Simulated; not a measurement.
# KCd4Cl3, PBE: a self-consistent calculation at fixed positions

Program: an electronic-structure code (development build), plane waves with its own PAW datasets. The cell is a known structure type with other elements put in, then strained and with its atoms displaced. It was generated, and needn't be a real material.

## Input

Lengths are in Å, energies in eV and positions fractional. Keys for the starting density, mixing and convergence are left out.

```yaml
crystal:
  lattice:
    - [4.668042, -0.030751, -0.130287]
    - [-2.360652, 3.844051, 0.038052]
    - [-2.695855, 1.206853, 12.483384]
  atoms:
    - { symbol: K, position: [0.47808, 0.462712, 0.514715] }
    - { symbol: Cd, position: [0.104753, 0.890779, 0.250474] }
    - { symbol: Cd, position: [0.911991, 0.090558, 0.723669] }
    - { symbol: Cd, position: [0.303112, 0.705716, 0.910841] }
    - { symbol: Cd, position: [0.68108, 0.308862, 0.096144] }
    - { symbol: Cl, position: [0.276536, 0.792819, 0.699248] }
    - { symbol: Cl, position: [0.770999, 0.218319, 0.31762] }
    - { symbol: Cl, position: [0.971986, 0.980055, 0.001341] }
kpoints:
  mp_grid: { grid: [5, 5, 2], shift: [0.5, 0.5, 0.0] }
magnetization:
  spin_polarized: false
scf:
  occupations: { method: fermi_dirac }
  lower_state_search: "off"
hamiltonian:
  pseudopotentials: { kind: paw }
  xc: pbe
basis:
  ecutwfc: 420
```

## Result

- Free energy: -37795.3134 eV per cell, -4724.4142 eV per atom (its zero depends on the PAW datasets)
- Energy extrapolated to zero smearing: -37795.2415 eV per cell
- Valence electrons: 110
- k-points at the start of the run: 26
- Spin: not polarised

Electrons near each atom are the smooth valence density's integral over a sphere (radii in Å: K 1.40, Cd 1.40, Cl 1.28). The spheres may overlap, only waves up to 11 Å⁻¹ are summed, and the values aren't ionic charges.

| Atom | Electrons |
|---|---|
| K 1 | 7.81 |
| Cd 2 | 18.69 |
| Cd 3 | 18.74 |
| Cd 4 | 18.65 |
| Cd 5 | 18.65 |
| Cl 6 | 6.27 |
| Cl 7 | 6.23 |
| Cl 8 | 6.19 |

Long-wave Fourier components of the smooth valence density, as its integral over the cell times exp(-iG·r), in electrons:

| h k l | d, Å | Re | Im |
|---|---|---|---|
| 0 0 1 | 12.412 | 22.6 | 0.01 |
| 0 0 2 | 6.206 | -16.3 | -6.95 |
| 0 0 3 | 4.137 | 9.76 | 2.55 |
| 1 -1 -1 | 4.002 | 19.5 | -6.38 |
| 1 0 -1 | 3.915 | -8.27 | -0.91 |
| 1 0 0 | 3.912 | 12.4 | -1.89 |
| 1 -1 0 | 3.885 | -11.6 | -2.66 |
| 0 1 0 | 3.814 | 16.0 | 0.94 |
| 0 1 1 | 3.739 | -6.88 | 6.04 |
| 1 -1 -2 | 3.737 | 12.8 | 6.09 |
| 1 0 -2 | 3.578 | -51.4 | 1.72 |
| 1 0 1 | 3.571 | 4.87 | -1.06 |
| 0 1 -1 | 3.559 | 4.89 | 2.87 |
| 1 -1 1 | 3.470 | -54.3 | -0.88 |

This state isn't known to be the ground state.
